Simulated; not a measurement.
# GeSe4Ag2Hg, r2SCAN: a self-consistent calculation at fixed positions

Program: an electronic-structure code (development build), plane waves with its own PAW datasets. The cell is a known structure type with other elements put in, then strained and with its atoms displaced. It was generated, and needn't be a real material.

## Input

Lengths are in Å, energies in eV and positions fractional. Keys for the starting density, mixing and convergence are left out.

```yaml
crystal:
  lattice:
    - [0.022012, 5.958182, -0.050215]
    - [5.818007, 0.022012, 0.014541]
    - [2.905767, 3.039279, -5.798627]
  atoms:
    - { symbol: Ge, position: [0.489207, 0.482158, 0.007135] }
    - { symbol: Se, position: [0.395099, 0.396609, 0.736822] }
    - { symbol: Se, position: [0.625885, 0.124859, 0.263127] }
    - { symbol: Se, position: [0.875844, 0.864412, 0.736523] }
    - { symbol: Se, position: [0.134544, 0.589505, 0.276331] }
    - { symbol: Ag, position: [0.746109, 0.252238, 0.492371] }
    - { symbol: Ag, position: [0.25626, 0.772864, 0.497438] }
    - { symbol: Hg, position: [0.005125, 0.007443, 0.989186] }
kpoints:
  mp_grid: { grid: [4, 4, 3], shift: [0.5, 0.5, 0.5] }
magnetization:
  spin_polarized: false
scf:
  occupations: { method: cold, width: 0.0565 }
  lower_state_search: "off"
hamiltonian:
  pseudopotentials: { kind: paw }
  xc: r2scan
basis:
  ecutwfc: 500
```

## Result

- Free energy: -55252.1957 eV per cell, -6906.5245 eV per atom (its zero depends on the PAW datasets)
- Energy extrapolated to zero smearing: -55252.1957 eV per cell
- Valence electrons: 136
- k-points at the start of the run: 24
- Spin: not polarised

Electrons near each atom are the smooth valence density's integral over a sphere (radii in Å: Ge 1.40, Se 1.40, Ag 1.40, Hg 1.40). The spheres may overlap, only waves up to 11 Å⁻¹ are summed, and the values aren't ionic charges.

| Atom | Electrons |
|---|---|
| Ge 1 | 12.80 |
| Se 2 | 15.15 |
| Se 3 | 15.23 |
| Se 4 | 15.15 |
| Se 5 | 15.11 |
| Ag 6 | 18.30 |
| Ag 7 | 18.31 |
| Hg 8 | 18.61 |

Long-wave Fourier components of the smooth valence density, as its integral over the cell times exp(-iG·r), in electrons:

| h k l | d, Å | Re | Im |
|---|---|---|---|
| 0 0 1 | 5.780 | -9.89 | -0.31 |
| 1 0 1 | 5.332 | 4.14 | 0.69 |
| 1 0 0 | 5.259 | 2.20 | -0.60 |
| 0 1 0 | 5.207 | 3.20 | -2.62 |
| 0 1 1 | 5.186 | -1.01 | -1.00 |
| 1 1 1 | 4.178 | -3.52 | 2.24 |
| 1 -1 0 | 4.147 | -3.39 | 0.45 |
| 1 1 2 | 3.400 | 48.7 | -45.1 |
| 1 -1 1 | 3.394 | 55.9 | 48.6 |
| 1 1 0 | 3.373 | 51.1 | 44.5 |
| 1 -1 -1 | 3.345 | 47.6 | -45.8 |
| 1 0 2 | 3.261 | 4.95 | 1.81 |
| 0 1 -1 | 3.220 | 6.79 | -3.32 |
| 1 0 -1 | 3.211 | 4.60 | -1.43 |

This state isn't known to be the ground state.
